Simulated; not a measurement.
# OsO2Pr2Cl4, LDA +U: a self-consistent calculation at fixed positions

Program: an electronic-structure code (development build), plane waves with its own PAW datasets. The cell is a known structure type with other elements put in, at an estimated volume. It was generated, and needn't be a real material.

## Input

Lengths are in Å, energies in eV and positions fractional. Keys for the starting density, mixing and convergence are left out.

```yaml
crystal:
  lattice:
    - [-3.43333469, 3.43333469, 4.29780818]
    - [3.43333469, -3.43333469, 4.29780818]
    - [3.43333469, 3.43333469, -4.29780818]
  atoms:
    - { symbol: Os, position: [0.0, 0.0, 0.0], spin: 1.4 }
    - { symbol: O, position: [0.212, 0.212, 0.0] }
    - { symbol: O, position: [0.788, 0.788, 0.0] }
    - { symbol: Pr, position: [0.75, 0.25, 0.5], spin: 1.4 }
    - { symbol: Pr, position: [0.25, 0.75, 0.5], spin: 1.4 }
    - { symbol: Cl, position: [0.23, 0.23, 0.46] }
    - { symbol: Cl, position: [0.23, 0.77, 0.0] }
    - { symbol: Cl, position: [0.77, 0.77, 0.54] }
    - { symbol: Cl, position: [0.77, 0.23, 0.0] }
  symmetry: { detect: false, time_reversal: true }
kpoints:
  mp_grid: { grid: [4, 4, 4], shift: [0.0, 0.0, 0.0] }
magnetization:
  spin_polarized: true
scf:
  occupations: { method: fermi_dirac, width: 0.0403 }
hamiltonian:
  pseudopotentials: { kind: paw }
  xc: lda
  hubbard:
    projectors: all-electron-ortho-atomic
    sites: [{ species: Pr, l: f, u_eff: 7.48 }]
    double_counting: amf
basis:
  ecutwfc: 420
```

## Result

- Free energy: -29927.6013 eV per cell, -3325.2890 eV per atom (its zero depends on the PAW datasets)
- Energy extrapolated to zero smearing: -29927.5956 eV per cell
- Valence electrons: 82
- k-points at the start of the run: 36
- Spin: collinear
- Total spin moment of the cell: about 3.9 μB

Electrons near each atom are the smooth valence density's integral over a sphere (radii in Å: Os 1.40, O 0.95, Pr 1.40, Cl 1.28). The spheres may overlap, only waves up to 11 Å⁻¹ are summed, and the values aren't ionic charges. The spin moments are the program's own, from other spheres that don't overlap.

| Atom | Electrons | Spin moment, μB |
|---|---|---|
| Os 1 | 16.13 | 0.54 |
| O 2 | 5.63 | 0.32 |
| O 3 | 5.63 | 0.32 |
| Pr 4 | 10.49 | 0.99 |
| Pr 5 | 10.49 | 0.99 |
| Cl 6 | 6.35 | 0.00 |
| Cl 7 | 6.35 | 0.00 |
| Cl 8 | 6.35 | 0.00 |
| Cl 9 | 6.35 | 0.00 |

Long-wave Fourier components of the smooth valence density, as its integral over the cell times exp(-iG·r), in electrons:

| h k l | d, Å | Re | Im |
|---|---|---|---|
| 0 1 0 | 5.365 | 18.5 | 0.00 |
| 0 1 -1 | 5.365 | 18.5 | 0.00 |
| 1 0 0 | 5.365 | 18.5 | 0.00 |
| 1 0 -1 | 5.365 | 18.5 | 0.00 |
| 0 0 1 | 4.856 | 5.88 | 0.00 |
| 1 -1 0 | 4.856 | 5.88 | 0.00 |
| 1 1 -1 | 4.298 | 5.58 | 0.00 |
| 1 -1 1 | 3.433 | 17.7 | 0.00 |
| 1 -1 -1 | 3.433 | 17.7 | 0.00 |
| 0 2 -1 | 3.218 | 14.3 | 0.00 |
| 1 1 0 | 3.218 | 14.3 | 0.00 |
| 1 1 -2 | 3.218 | 14.3 | 0.00 |
| 2 0 -1 | 3.218 | 14.3 | 0.00 |
| 0 1 1 | 2.892 | 9.06 | 0.00 |

This state isn't known to be the ground state. An open f shell has many self-consistent states, and a run often ends in a higher one.
